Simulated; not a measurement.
# VF3K, PBE: a self-consistent calculation at fixed positions

Program: an electronic-structure code (development build), plane waves with its own PAW datasets. The cell matches entry 4344527 of the Crystallography Open Database, at 1.038 times its volume per atom.

## Input

Lengths are in Å, energies in eV and positions fractional. Keys for the starting density, mixing and convergence are left out.

```yaml
crystal:
  lattice:
    - [4.183065, 0.0, 0.0]
    - [0.0, 4.183065, 0.0]
    - [0.0, 0.0, 4.183065]
  atoms:
    - { symbol: V, position: [0.5, 0.5, 0.5] }
    - { symbol: F, position: [0.5, 0.5, 0.0] }
    - { symbol: F, position: [0.0, 0.5, 0.5] }
    - { symbol: F, position: [0.5, 0.0, 0.5] }
    - { symbol: K, position: [0.0, 0.0, 0.0] }
kpoints:
  mp_grid: { grid: [4, 4, 4], shift: [0.0, 0.0, 0.0] }
magnetization:
  spin_polarized: false
scf:
  occupations: { method: cold, width: 0.1039 }
  lower_state_search: "off"
hamiltonian:
  pseudopotentials: { kind: paw }
  xc: pbe
basis:
  ecutwfc: 420
```

## Result

- Free energy: -6878.5222 eV per cell, -1375.7044 eV per atom (its zero depends on the PAW datasets)
- Energy extrapolated to zero smearing: -6878.5119 eV per cell
- Valence electrons: 43
- k-points at the start of the run: 10
- Spin: not polarised

Electrons near each atom are the smooth valence density's integral over a sphere (radii in Å: V 1.40, F 0.96, K 1.40). The spheres may overlap, only waves up to 11 Å⁻¹ are summed, and the values aren't ionic charges.

| Atom | Electrons |
|---|---|
| V 1 | 12.25 |
| F 2 | 6.71 |
| F 3 | 6.71 |
| F 4 | 6.71 |
| K 5 | 7.83 |

Long-wave Fourier components of the smooth valence density, as its integral over the cell times exp(-iG·r), in electrons:

| h k l | d, Å | Re | Im |
|---|---|---|---|
| 0 0 1 | 4.183 | -9.86 | 0.00 |
| 0 1 0 | 4.183 | -9.86 | 0.00 |
| 1 0 0 | 4.183 | -9.86 | 0.00 |
| 0 1 1 | 2.958 | 7.81 | 0.00 |
| 0 1 -1 | 2.958 | 7.81 | 0.00 |
| 1 0 1 | 2.958 | 7.81 | 0.00 |
| 1 0 -1 | 2.958 | 7.81 | 0.00 |
| 1 1 0 | 2.958 | 7.81 | 0.00 |
| 1 -1 0 | 2.958 | 7.81 | 0.00 |
| 1 1 1 | 2.415 | 11.2 | 0.00 |
| 1 1 -1 | 2.415 | 11.2 | 0.00 |
| 1 -1 1 | 2.415 | 11.2 | 0.00 |
| 1 -1 -1 | 2.415 | 11.2 | 0.00 |
| 0 0 2 | 2.091 | 21.8 | 0.00 |

This state isn't known to be the ground state.
